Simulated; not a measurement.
# IBiYb2, PBE: a self-consistent calculation at fixed positions

Program: an electronic-structure code (development build), plane waves with its own PAW datasets. The cell is a known structure type with other elements put in, then strained and with its atoms displaced. It was generated, and needn't be a real material.

## Input

Lengths are in Å, energies in eV and positions fractional. Keys for the starting density, mixing and convergence are left out.

```yaml
crystal:
  lattice:
    - [2.240101, 3.868952, -0.004292]
    - [-2.216896, 3.855555, 0.001181]
    - [-0.017226, -2.577951, 7.749179]
  atoms:
    - { symbol: I, position: [0.985615, 0.01031, 0.983068] }
    - { symbol: Bi, position: [0.560058, 0.569433, 0.505468] }
    - { symbol: Yb, position: [0.185633, 0.232843, 0.653697] }
    - { symbol: Yb, position: [0.807163, 0.795233, 0.274381] }
kpoints:
  mp_grid: { grid: [5, 5, 3], shift: [0.0, 0.0, 0.5] }
magnetization:
  spin_polarized: false
scf:
  occupations: { method: fermi_dirac }
  lower_state_search: "off"
hamiltonian:
  pseudopotentials: { kind: paw }
  xc: pbe
basis:
  ecutwfc: 420
```

## Result

- Free energy: -47501.7801 eV per cell, -11875.4450 eV per atom (its zero depends on the PAW datasets)
- Energy extrapolated to zero smearing: -47501.7304 eV per cell
- Valence electrons: 80
- k-points at the start of the run: 38
- Spin: not polarised

Electrons near each atom are the smooth valence density's integral over a sphere (radii in Å: I 1.40, Bi 1.40, Yb 1.40). The spheres may overlap, only waves up to 11 Å⁻¹ are summed, and the values aren't ionic charges.

| Atom | Electrons |
|---|---|
| I 1 | 15.11 |
| Bi 2 | 13.32 |
| Yb 3 | 22.29 |
| Yb 4 | 22.03 |

Long-wave Fourier components of the smooth valence density, as its integral over the cell times exp(-iG·r), in electrons:

| h k l | d, Å | Re | Im |
|---|---|---|---|
| 0 0 1 | 7.748 | -14.3 | -1.58 |
| 0 0 2 | 3.874 | -2.28 | -9.96 |
| 1 0 0 | 3.816 | 16.7 | 5.12 |
| 1 1 -1 | 3.811 | -2.06 | 8.20 |
| 0 1 0 | 3.800 | 10.3 | 2.81 |
| 1 0 -1 | 3.675 | -14.8 | 3.96 |
| 1 1 0 | 3.664 | -12.0 | -4.76 |
| 0 1 -1 | 3.653 | -13.6 | 5.32 |
| 1 1 -2 | 3.218 | 46.1 | -24.5 |
| 1 0 1 | 3.218 | 42.3 | 4.73 |
| 0 1 1 | 3.212 | 46.7 | 0.50 |
| 1 0 -2 | 2.978 | 13.5 | -3.88 |
| 1 1 1 | 2.970 | 31.3 | 11.5 |
| 0 1 -2 | 2.963 | 17.4 | -8.96 |

This state isn't known to be the ground state.
